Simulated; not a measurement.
# Al, a composed functional: a self-consistent calculation at fixed positions

Program: an electronic-structure code (development build), plane waves with its own PAW datasets. The system is an isolated atom, molecule or cluster in a periodic box.

## Input

Lengths are in Å, energies in eV and positions fractional. Keys for the starting density, mixing and convergence are left out.

```yaml
crystal:
  lattice:
    - [11.144867, 0.0, 0.0]
    - [0.0, 10.347551, 0.0]
    - [0.0, 0.0, 11.555763]
  atoms:
    - { symbol: Al, position: [0.665161, 0.096826, 0.198525] }
kpoints:
  mp_grid: { grid: [1, 1, 1], shift: [0.0, 0.0, 0.0] }
magnetization:
  spin_polarized: false
scf:
  occupations: { method: cold, width: 0.1623 }
  lower_state_search: "off"
hamiltonian:
  pseudopotentials: { kind: paw }
  xc:
    exchange: { pbe: { weight: 1.0, kappa: 0.928, mu: 0.1151 } }
    correlation: { pbe: { weight: 1.0, beta: 0.0636 } }
basis:
  ecutwfc: 420
```

## Result

- Free energy: -517.5012 eV per cell, -517.5012 eV per atom (its zero depends on the PAW datasets)
- Energy extrapolated to zero smearing: -517.4603 eV per cell
- Valence electrons: 3
- k-points at the start of the run: 1
- Spin: not polarised

Electrons near each atom are the smooth valence density's integral over a sphere (radii in Å: Al 1.40). The spheres may overlap, only waves up to 11 Å⁻¹ are summed, and the values aren't ionic charges.

| Atom | Electrons |
|---|---|
| Al 1 | 1.53 |

Long-wave Fourier components of the smooth valence density, as its integral over the cell times exp(-iG·r), in electrons:

| h k l | d, Å | Re | Im |
|---|---|---|---|
| 0 0 1 | 11.556 | 0.83 | -2.49 |
| 1 0 0 | 11.145 | -1.32 | 2.24 |
| 0 1 0 | 10.348 | 2.09 | -1.46 |
| 1 0 1 | 8.022 | 1.50 | 1.73 |
| 1 0 -1 | 8.022 | -2.23 | -0.47 |
| 0 1 1 | 7.709 | -0.63 | -2.15 |
| 0 1 -1 | 7.709 | 1.80 | 1.33 |
| 1 1 0 | 7.583 | 0.17 | 2.21 |
| 1 -1 0 | 7.583 | -2.02 | 0.92 |
| 1 1 1 | 6.340 | 1.89 | 0.48 |
| 1 1 -1 | 6.340 | -1.80 | 0.76 |
| 1 -1 1 | 6.340 | 0.21 | 1.94 |
| 1 -1 -1 | 6.340 | -1.34 | -1.43 |
| 0 0 2 | 5.778 | -1.43 | -1.08 |

This state isn't known to be the ground state.
